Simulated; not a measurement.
# Ba3P2O8, a composed functional: a self-consistent calculation at fixed positions

Program: an electronic-structure code (development build), plane waves with its own PAW datasets. The cell is a known structure type with other elements put in, then strained and with its atoms displaced. It was generated, and needn't be a real material.

## Input

Lengths are in Å, energies in eV and positions fractional. Keys for the starting density, mixing and convergence are left out.

```yaml
crystal:
  lattice:
    - [5.979037, 0.119346, -0.144055]
    - [-2.886162, 5.082699, -0.200215]
    - [-3.133461, 1.265153, 7.339307]
  atoms:
    - { symbol: Ba, position: [0.023532, 0.995184, 0.012509] }
    - { symbol: Ba, position: [0.192175, 0.806471, 0.604962] }
    - { symbol: Ba, position: [0.757145, 0.169204, 0.381863] }
    - { symbol: P, position: [0.401773, 0.635021, 0.204956] }
    - { symbol: P, position: [0.601255, 0.370177, 0.775733] }
    - { symbol: O, position: [0.341756, 0.714565, 0.987023] }
    - { symbol: O, position: [0.664867, 0.319379, 0.007697] }
    - { symbol: O, position: [0.743606, 0.289723, 0.670184] }
    - { symbol: O, position: [0.674925, 0.753713, 0.671152] }
    - { symbol: O, position: [0.236681, 0.267826, 0.693789] }
    - { symbol: O, position: [0.309454, 0.710382, 0.326401] }
    - { symbol: O, position: [0.802262, 0.753103, 0.317403] }
    - { symbol: O, position: [0.248023, 0.226012, 0.294945] }
kpoints:
  mp_grid: { grid: [4, 4, 3], shift: [0.5, 0.0, 0.5] }
magnetization:
  spin_polarized: false
scf:
  occupations: { method: fermi_dirac }
  lower_state_search: "off"
hamiltonian:
  pseudopotentials: { kind: paw }
  xc: { exchange: r2scan, correlation: pbe }
basis:
  ecutwfc: 500
```

## Result

- Free energy: -23968.0759 eV per cell, -1843.6981 eV per atom (its zero depends on the PAW datasets)
- Energy extrapolated to zero smearing: -23968.0759 eV per cell
- Valence electrons: 88
- k-points at the start of the run: 24
- Spin: not polarised

Electrons near each atom are the smooth valence density's integral over a sphere (radii in Å: Ba 1.40, P 1.39, O 0.95). The spheres may overlap, only waves up to 11 Å⁻¹ are summed, and the values aren't ionic charges.

| Atom | Electrons |
|---|---|
| Ba 1 | 7.32 |
| Ba 2 | 7.34 |
| Ba 3 | 7.34 |
| P 4 | 6.56 |
| P 5 | 5.83 |
| O 6 | 5.75 |
| O 7 | 5.67 |
| O 8 | 5.70 |
| O 9 | 5.54 |
| O 10 | 5.62 |
| O 11 | 5.86 |
| O 12 | 5.58 |
| O 13 | 5.54 |

Long-wave Fourier components of the smooth valence density, as the integral over the cell of the density times exp(-iG·r), in electrons:

| h k l | d, Å | Re | Im |
|---|---|---|---|
| 0 0 1 | 7.322 | -5.26 | -1.18 |
| 0 1 0 | 5.104 | 1.78 | 1.16 |
| 1 0 0 | 4.994 | -4.43 | -0.82 |
| 1 -1 -1 | 4.933 | -4.92 | -0.77 |
| 1 0 -1 | 4.911 | 2.88 | -0.94 |
| 1 -1 0 | 4.633 | 1.55 | 0.42 |
| 0 1 1 | 4.465 | 4.73 | -3.70 |
| 0 1 -1 | 3.955 | -6.69 | 1.23 |
| 1 -1 -2 | 3.704 | -7.96 | -1.65 |
| 0 0 2 | 3.661 | -7.55 | -1.89 |
| 1 0 1 | 3.627 | -6.03 | -3.23 |
| 1 0 -2 | 3.532 | 4.25 | 1.47 |
| 1 -1 1 | 3.344 | 5.02 | -2.83 |
| 0 1 2 | 3.174 | 3.12 | 3.59 |

This state isn't known to be the ground state.
